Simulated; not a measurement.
# Sn4Au4Mg4, r2SCAN: a self-consistent calculation at fixed positions

Program: an electronic-structure code (development build), plane waves with its own PAW datasets. The cell is strained, with displaced atoms. It was generated, and needn't be a real material.

## Input

Lengths are in Å, energies in eV and positions fractional. Keys for the starting density, mixing and convergence are left out.

```yaml
crystal:
  lattice:
    - [-3.267587, 0.004351, 3.243936]
    - [3.282001, -6.534124, 3.249649]
    - [3.247592, 6.508416, 3.232642]
  atoms:
    - { symbol: Sn, position: [0.027001, 0.995727, 0.021584] }
    - { symbol: Sn, position: [0.024084, 0.506356, 0.500401] }
    - { symbol: Sn, position: [0.518593, 0.008802, 0.483212] }
    - { symbol: Sn, position: [0.497587, 0.479247, 0.977632] }
    - { symbol: Au, position: [0.993494, 0.144674, 0.382329] }
    - { symbol: Au, position: [0.993549, 0.648779, 0.901007] }
    - { symbol: Au, position: [0.519433, 0.118166, 0.893242] }
    - { symbol: Au, position: [0.474102, 0.60816, 0.375669] }
    - { symbol: Mg, position: [0.98675, 0.240556, 0.745019] }
    - { symbol: Mg, position: [0.990649, 0.765339, 0.265999] }
    - { symbol: Mg, position: [0.496328, 0.246923, 0.244473] }
    - { symbol: Mg, position: [0.460376, 0.739052, 0.75817] }
kpoints:
  mp_grid: { grid: [4, 3, 3], shift: [0.5, 0.5, 0.5] }
magnetization:
  spin_polarized: false
scf:
  occupations: { method: cold, width: 0.0462 }
  lower_state_search: "off"
hamiltonian:
  pseudopotentials: { kind: paw }
  xc: r2scan
basis:
  ecutwfc: 500
```

## Result

- Free energy: -84518.7418 eV per cell, -7043.2285 eV per atom (its zero depends on the PAW datasets)
- Energy extrapolated to zero smearing: -84518.7414 eV per cell
- Valence electrons: 172
- k-points at the start of the run: 18
- Spin: not polarised

Electrons near each atom are the smooth valence density's integral over a sphere (radii in Å: Sn 1.40, Au 1.40, Mg 1.40). The spheres may overlap, only waves up to 11 Å⁻¹ are summed, and the values aren't ionic charges.

| Atom | Electrons |
|---|---|
| Sn 1 | 12.33 |
| Sn 2 | 12.31 |
| Sn 3 | 12.24 |
| Sn 4 | 12.23 |
| Au 5 | 18.08 |
| Au 6 | 18.02 |
| Au 7 | 17.98 |
| Au 8 | 17.99 |
| Mg 9 | 8.83 |
| Mg 10 | 8.86 |
| Mg 11 | 8.97 |
| Mg 12 | 8.88 |

Long-wave Fourier components of the smooth valence density, as its integral over the cell times exp(-iG·r), in electrons:

| h k l | d, Å | Re | Im |
|---|---|---|---|
| 0 1 0 | 7.538 | 0.70 | -2.10 |
| 0 0 1 | 7.498 | 1.99 | -4.24 |
| 0 1 -1 | 6.521 | 5.57 | 4.49 |
| 1 0 0 | 4.604 | 0.27 | -2.77 |
| 0 1 1 | 4.600 | 0.97 | 1.29 |
| 1 -1 0 | 3.942 | -2.37 | 0.72 |
| 0 2 -1 | 3.939 | -2.53 | 5.15 |
| 1 0 -1 | 3.932 | -0.71 | 2.95 |
| 0 1 -2 | 3.922 | 1.56 | 2.96 |
| 1 1 0 | 3.917 | 7.10 | 8.13 |
| 1 0 1 | 3.915 | -3.04 | -0.16 |
| 0 2 0 | 3.769 | 4.12 | -53.7 |
| 1 -1 1 | 3.764 | 6.07 | -60.5 |
| 1 1 -1 | 3.758 | 3.21 | 46.1 |

This state isn't known to be the ground state.
